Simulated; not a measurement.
# Pd2LaAl3, PBE with spin-orbit coupling: a self-consistent calculation at fixed positions

Program: an electronic-structure code (development build), plane waves with its own PAW datasets. The cell matches entry 1522022 of the Crystallography Open Database, at 1.035 times its volume per atom.

## Input

Lengths are in Å, energies in eV and positions fractional. Keys for the starting density, mixing and convergence are left out.

```yaml
crystal:
  lattice:
    - [5.57091, 0.0, 0.0]
    - [-2.785455, 4.824553, 0.0]
    - [0.0, 0.0, 4.274831]
  atoms:
    - { symbol: Pd, position: [0.3333, 0.6667, 0.0] }
    - { symbol: Pd, position: [0.6666, 0.3333, 0.0] }
    - { symbol: La, position: [0.0, 0.0, 0.0] }
    - { symbol: Al, position: [0.5, 0.0, 0.5] }
    - { symbol: Al, position: [0.5, 0.5, 0.5] }
    - { symbol: Al, position: [0.0, 0.5, 0.5] }
kpoints:
  mp_grid: { grid: [4, 4, 4], shift: [0.0, 0.0, 0.5] }
magnetization:
  noncollinear: true
  spin_orbit: true
scf:
  occupations: { method: fermi_dirac }
hamiltonian:
  pseudopotentials: { kind: paw_fr }
  xc: pbe
basis:
  ecutwfc: 420
```

## Result

- Free energy: -21822.7947 eV per cell, -3637.1324 eV per atom (its zero depends on the PAW datasets)
- Energy extrapolated to zero smearing: -21822.7358 eV per cell
- Valence electrons: 56
- k-points at the start of the run: 14
- Spin: spinor wavefunctions, with every site's spin moment under 0.01 μB

Electrons near each atom are the smooth valence density's integral over a sphere (radii in Å: Pd 1.40, La 1.40, Al 1.40). The spheres may overlap, only waves up to 11 Å⁻¹ are summed, and the values aren't ionic charges.

| Atom | Electrons |
|---|---|
| Pd 1 | 17.39 |
| Pd 2 | 17.39 |
| La 3 | 8.19 |
| Al 4 | 2.18 |
| Al 5 | 2.18 |
| Al 6 | 2.18 |

Long-wave Fourier components of the smooth valence density, as its integral over the cell times exp(-iG·r), in electrons:

| h k l | d, Å | Re | Im |
|---|---|---|---|
| 0 1 0 | 4.825 | -9.56 | 0.00 |
| 1 0 0 | 4.825 | -9.57 | 0.00 |
| 1 -1 0 | 4.825 | -9.57 | 0.00 |
| 0 0 1 | 4.275 | 31.2 | 0.00 |
| 0 1 1 | 3.200 | -7.18 | 0.00 |
| 0 1 -1 | 3.200 | -7.18 | 0.00 |
| 1 0 1 | 3.200 | -7.19 | 0.00 |
| 1 0 -1 | 3.200 | -7.19 | 0.00 |
| 1 -1 1 | 3.200 | -7.19 | 0.00 |
| 1 -1 -1 | 3.200 | -7.19 | 0.00 |
| 1 1 0 | 2.785 | 24.9 | 0.01 |
| 1 -2 0 | 2.785 | 24.9 | 0.01 |
| 2 -1 0 | 2.785 | 24.9 | 0.01 |
| 0 2 0 | 2.412 | -6.75 | 0.00 |

This state isn't known to be the ground state.
